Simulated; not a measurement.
# Mn4O8H4, LDA: a self-consistent calculation at fixed positions

Program: an electronic-structure code (development build), plane waves with its own PAW datasets. The cell is a slab in vacuum. It was generated, and needn't be a real material.

## Input

Lengths are in Å, energies in eV and positions fractional. Keys for the starting density, mixing and convergence are left out.

```yaml
crystal:
  lattice:
    - [5.263682, 0.0, 0.0]
    - [0.14588, -5.581665, 0.0]
    - [0.0, 0.0, 21.5206995]
  atoms:
    - { symbol: Mn, position: [0.983534, 0.450882, 0.59405796], spin: 4.5 }
    - { symbol: Mn, position: [0.513037, 0.927609, 0.60503143], spin: 4.5 }
    - { symbol: Mn, position: [0.986672, 0.098787, 0.47990826], spin: 4.5 }
    - { symbol: Mn, position: [0.480869, 0.61276, 0.49023084], spin: 4.5 }
    - { symbol: O, position: [0.130739, 0.765452, 0.4562786], spin: 0.0 }
    - { symbol: O, position: [0.625082, 0.953748, 0.51477718], spin: 0.0 }
    - { symbol: O, position: [0.857985, 0.101257, 0.39496857], spin: 0.0 }
    - { symbol: O, position: [0.339422, 0.592536, 0.57659456], spin: 0.0 }
    - { symbol: O, position: [0.113354, 0.108869, 0.57356163], spin: 0.0 }
    - { symbol: O, position: [0.632107, 0.64417, 0.39524499], spin: 0.0 }
    - { symbol: O, position: [0.875008, 0.444405, 0.50967465], spin: 0.0 }
    - { symbol: O, position: [0.372717, 0.256677, 0.45255876], spin: 0.0 }
    - { symbol: H, position: [0.022682, 0.991256, 0.58828565], spin: 0.0 }
    - { symbol: H, position: [0.509965, 0.401959, 0.60242671], spin: 0.0 }
    - { symbol: H, position: [0.974701, 0.532333, 0.49055629], spin: 0.0 }
    - { symbol: H, position: [0.477313, 0.143417, 0.47910322], spin: 0.0 }
kpoints:
  mp_grid: { grid: [4, 3, 1], shift: [0.5, 0.0, 0.0] }
magnetization:
  spin_polarized: true
scf:
  occupations: { method: fermi_dirac }
hamiltonian:
  pseudopotentials: { kind: paw }
  xc: lda
efield:
  axis: 3
  dipole_correction: true
basis:
  ecutwfc: 420
```

## Result

- Free energy: -19851.0861 eV per cell, -1240.6929 eV per atom (its zero depends on the PAW datasets)
- Energy extrapolated to zero smearing: -19850.9763 eV per cell
- Valence electrons: 112
- k-points at the start of the run: 6
- Spin: collinear
- Total spin moment of the cell: about 4.2 μB

Electrons near each atom are the smooth valence density's integral over a sphere (radii in Å: Mn 1.40, O 0.95, H 0.66). The spheres may overlap, only waves up to 11 Å⁻¹ are summed, and the values aren't ionic charges. The spin moments are the program's own, from other spheres that don't overlap.

| Atom | Electrons | Spin moment, μB |
|---|---|---|
| Mn 1 | 14.30 | -3.60 |
| Mn 2 | 13.89 | 3.81 |
| Mn 3 | 14.37 | 2.87 |
| Mn 4 | 14.18 | 3.16 |
| O 5 | 5.40 | -0.17 |
| O 6 | 5.55 | 0.04 |
| O 7 | 5.20 | -0.84 |
| O 8 | 5.57 | -0.01 |
| O 9 | 5.89 | -0.01 |
| O 10 | 5.10 | -1.34 |
| O 11 | 5.98 | -0.02 |
| O 12 | 5.63 | -0.05 |
| H 13 | 1.31 | 0.00 |
| H 14 | 0.47 | -0.01 |
| H 15 | 1.48 | 0.00 |
| H 16 | 1.00 | 0.00 |

Long-wave Fourier components of the smooth valence density, as its integral over the cell times exp(-iG·r), in electrons:

| h k l | d, Å | Re | Im |
|---|---|---|---|
| 0 0 1 | 21.521 | -101 | 11.0 |
| 0 0 2 | 10.760 | 71.1 | -16.8 |
| 0 0 3 | 7.174 | -35.1 | 14.6 |
| 0 1 0 | 5.582 | 0.94 | 1.94 |
| 0 1 1 | 5.403 | -1.24 | -2.72 |
| 0 1 -1 | 5.403 | 0.47 | -0.12 |
| 0 0 4 | 5.380 | 5.54 | -5.11 |
| 1 0 0 | 5.262 | 0.81 | 1.63 |
| 1 0 1 | 5.111 | 3.17 | -1.62 |
| 1 0 -1 | 5.111 | -5.77 | 0.34 |
| 0 1 2 | 4.955 | 0.46 | 2.91 |
| 0 1 -2 | 4.955 | -2.22 | -2.54 |
| 1 0 2 | 4.727 | -4.39 | -0.44 |
| 1 0 -2 | 4.727 | 8.96 | -2.63 |

This state isn't known to be the ground state.
